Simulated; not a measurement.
# Sn4H12, a composed functional: a self-consistent calculation at fixed positions

Program: an electronic-structure code (development build), plane waves with its own PAW datasets. The cell is a known structure type with other elements put in, then strained and with its atoms displaced. It was generated, and needn't be a real material.

## Input

Lengths are in Å, energies in eV and positions fractional. Keys for the starting density, mixing and convergence are left out.

```yaml
crystal:
  lattice:
    - [6.590655, 0.003409, -0.051658]
    - [0.003409, 6.421998, -0.032544]
    - [-0.051658, -0.032544, 6.691715]
  atoms:
    - { symbol: Sn, position: [0.262308, 0.254787, 0.258271] }
    - { symbol: Sn, position: [0.245537, 0.758173, 0.737314] }
    - { symbol: Sn, position: [0.745117, 0.751303, 0.25246] }
    - { symbol: Sn, position: [0.754646, 0.255742, 0.755783] }
    - { symbol: H, position: [0.172913, 0.507293, 0.007641] }
    - { symbol: H, position: [0.000136, 0.696817, 0.505432] }
    - { symbol: H, position: [0.805966, 0.501207, 0.992001] }
    - { symbol: H, position: [0.994541, 0.314922, 0.49741] }
    - { symbol: H, position: [0.987462, 0.170655, 0.499766] }
    - { symbol: H, position: [0.498606, 0.995975, 0.692166] }
    - { symbol: H, position: [0.004508, 0.812597, 0.507322] }
    - { symbol: H, position: [0.504848, 0.007115, 0.304438] }
    - { symbol: H, position: [0.313748, 0.488232, 0.001392] }
    - { symbol: H, position: [0.497883, 0.997239, 0.175178] }
    - { symbol: H, position: [0.700187, 0.51435, 0.998871] }
    - { symbol: H, position: [0.512136, 0.011691, 0.809844] }
kpoints:
  mp_grid: { grid: [3, 3, 3], shift: [0.0, 0.0, 0.0] }
magnetization:
  spin_polarized: false
scf:
  occupations: { method: fermi_dirac }
  lower_state_search: "off"
hamiltonian:
  pseudopotentials: { kind: paw }
  xc:
    exchange: { pbe: { weight: 1.0, kappa: 1.205, mu: 0.1326 } }
    correlation: lda
basis:
  ecutwfc: 420
```

## Result

- Free energy: -24214.8028 eV per cell, -1513.4252 eV per atom (its zero depends on the PAW datasets)
- Energy extrapolated to zero smearing: -24214.7182 eV per cell
- Valence electrons: 68
- k-points at the start of the run: 14
- Spin: not polarised

Electrons near each atom are the smooth valence density's integral over a sphere (radii in Å: Sn 1.40, H 0.66). The spheres may overlap, only waves up to 11 Å⁻¹ are summed, and the values aren't ionic charges.

| Atom | Electrons |
|---|---|
| Sn 1 | 12.02 |
| Sn 2 | 12.03 |
| Sn 3 | 12.03 |
| Sn 4 | 12.03 |
| H 5 | 0.66 |
| H 6 | 0.81 |
| H 7 | 0.85 |
| H 8 | 0.66 |
| H 9 | 0.66 |
| H 10 | 0.76 |
| H 11 | 0.81 |
| H 12 | 0.71 |
| H 13 | 0.66 |
| H 14 | 0.71 |
| H 15 | 0.85 |
| H 16 | 0.76 |

Long-wave Fourier components of the smooth valence density, as its integral over the cell times exp(-iG·r), in electrons:

| h k l | d, Å | Re | Im |
|---|---|---|---|
| 0 0 1 | 6.691 | -1.25 | 0.05 |
| 1 0 0 | 6.590 | -0.52 | 0.24 |
| 0 1 0 | 6.422 | 0.03 | 0.04 |
| 1 0 -1 | 4.732 | -3.02 | -0.18 |
| 1 0 1 | 4.659 | -3.20 | 3.44 |
| 0 1 -1 | 4.656 | -3.17 | -1.29 |
| 0 1 1 | 4.610 | -3.17 | -0.41 |
| 1 1 0 | 4.601 | -3.04 | 0.11 |
| 1 -1 0 | 4.597 | -3.06 | -1.10 |
| 1 1 -1 | 3.824 | -1.87 | -38.7 |
| 1 -1 -1 | 3.796 | -1.20 | 38.5 |
| 1 -1 1 | 3.782 | 0.56 | -38.3 |
| 1 1 1 | 3.760 | 1.37 | 38.0 |
| 0 0 2 | 3.345 | -31.5 | 0.21 |

This state isn't known to be the ground state.
